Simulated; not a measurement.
# RuNb, PBEsol: a self-consistent calculation at fixed positions

Program: an electronic-structure code (development build), plane waves with its own PAW datasets. The cell is a known structure type with other elements put in, then strained and with its atoms displaced. It was generated, and needn't be a real material.

## Input

Lengths are in Å, energies in eV and positions fractional. Keys for the starting density, mixing and convergence are left out.

```yaml
crystal:
  lattice:
    - [3.206482, -0.036146, -0.041035]
    - [-0.036146, 3.213162, -0.062151]
    - [-0.041035, -0.062151, 3.174568]
  atoms:
    - { symbol: Ru, position: [0.981505, 0.009352, 0.014333] }
    - { symbol: Nb, position: [0.503999, 0.468287, 0.493633] }
kpoints:
  mp_grid: { grid: [6, 6, 6], shift: [0.0, 0.0, 0.0] }
magnetization:
  spin_polarized: false
scf:
  occupations: { method: cold, width: 0.0232 }
  lower_state_search: "off"
hamiltonian:
  pseudopotentials: { kind: paw }
  xc: pbesol
basis:
  ecutwfc: 420
```

## Result

- Free energy: -10312.1088 eV per cell, -5156.0544 eV per atom (its zero depends on the PAW datasets)
- Energy extrapolated to zero smearing: -10312.1088 eV per cell
- Valence electrons: 29
- k-points at the start of the run: 112
- Spin: not polarised

Electrons near each atom are the smooth valence density's integral over a sphere (radii in Å: Ru 1.40, Nb 1.40). The spheres may overlap, only waves up to 11 Å⁻¹ are summed, and the values aren't ionic charges.

| Atom | Electrons |
|---|---|
| Ru 1 | 15.27 |
| Nb 2 | 11.42 |

Long-wave Fourier components of the smooth valence density, as its integral over the cell times exp(-iG·r), in electrons:

| h k l | d, Å | Re | Im |
|---|---|---|---|
| 0 1 0 | 3.211 | 3.11 | -2.08 |
| 1 0 0 | 3.205 | 2.90 | 1.39 |
| 0 0 1 | 3.172 | 2.93 | -1.22 |
| 0 1 -1 | 2.302 | 11.8 | 0.97 |
| 1 -1 0 | 2.295 | 11.5 | 0.19 |
| 1 0 -1 | 2.285 | 11.5 | 1.14 |
| 1 1 0 | 2.242 | 11.2 | 1.17 |
| 1 0 1 | 2.225 | 11.2 | 0.24 |
| 0 1 1 | 2.213 | 10.9 | 0.04 |
| 1 1 -1 | 1.872 | 1.82 | 0.31 |
| 1 -1 1 | 1.868 | 1.87 | 1.01 |
| 1 -1 -1 | 1.851 | 1.74 | 2.12 |
| 1 1 1 | 1.793 | 1.78 | -0.77 |
| 0 2 0 | 1.605 | 5.67 | 0.42 |

This state isn't known to be the ground state.
